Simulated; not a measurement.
# S2CuCr, PBE: a self-consistent calculation at fixed positions

Program: an electronic-structure code (development build), plane waves with its own PAW datasets. The cell matches entry 1525528 of the Crystallography Open Database, at 1.010 times its volume per atom.

## Input

Lengths are in Å, energies in eV and positions fractional. Keys for the starting density, mixing and convergence are left out.

```yaml
crystal:
  lattice:
    - [1.74647903, 1.00833333, 6.24827198]
    - [-1.74647903, 1.00833333, 6.24827198]
    - [0.0, -2.01665662, 6.24827198]
  atoms:
    - { symbol: S, position: [0.735, 0.735, 0.735], spin: 0.0 }
    - { symbol: S, position: [0.2579, 0.2579, 0.2579], spin: 0.0 }
    - { symbol: Cu, position: [0.8517, 0.8517, 0.8517], spin: 1.0 }
    - { symbol: Cr, position: [0.0, 0.0, 0.0], spin: 3.0 }
kpoints:
  mp_grid: { grid: [6, 6, 6], shift: [0.5, 0.5, 0.5] }
magnetization:
  spin_polarized: true
scf:
  occupations: { method: fermi_dirac }
hamiltonian:
  pseudopotentials: { kind: paw }
  xc: pbe
basis:
  ecutwfc: 420
```

## Result

- Free energy: -11809.1098 eV per cell, -2952.2774 eV per atom (its zero depends on the PAW datasets)
- Energy extrapolated to zero smearing: -11809.1044 eV per cell
- Valence electrons: 45
- k-points at the start of the run: 28
- Spin: collinear
- Total spin moment of the cell: about 3.0 μB

Electrons near each atom are the smooth valence density's integral over a sphere (radii in Å: S 1.32, Cu 1.40, Cr 1.40). The spheres may overlap, only waves up to 11 Å⁻¹ are summed, and the values aren't ionic charges. The spin moments are the program's own, from other spheres that don't overlap.

| Atom | Electrons | Spin moment, μB |
|---|---|---|
| S 1 | 5.52 | -0.06 |
| S 2 | 5.51 | -0.01 |
| Cu 3 | 18.60 | 0.01 |
| Cr 4 | 13.43 | 2.65 |

Long-wave Fourier components of the smooth valence density, as its integral over the cell times exp(-iG·r), in electrons:

| h k l | d, Å | Re | Im |
|---|---|---|---|
| 1 1 1 | 6.248 | -2.00 | 6.11 |
| 2 2 2 | 3.124 | 15.9 | -10.1 |
| 0 0 1 | 2.986 | 17.6 | 11.6 |
| 0 1 0 | 2.986 | 17.6 | 11.6 |
| 1 0 0 | 2.986 | 17.6 | 11.6 |
| 0 1 1 | 2.879 | 0.16 | 13.5 |
| 1 1 0 | 2.879 | 0.16 | 13.5 |
| 1 0 1 | 2.879 | 0.16 | 13.5 |
| 1 1 2 | 2.542 | 0.66 | -7.08 |
| 1 2 1 | 2.542 | 0.66 | -7.08 |
| 2 1 1 | 2.542 | 0.66 | -7.08 |
| 1 2 2 | 2.354 | 6.01 | -12.9 |
| 2 1 2 | 2.354 | 6.01 | -12.9 |
| 2 2 1 | 2.354 | 6.01 | -12.9 |

This state isn't known to be the ground state.
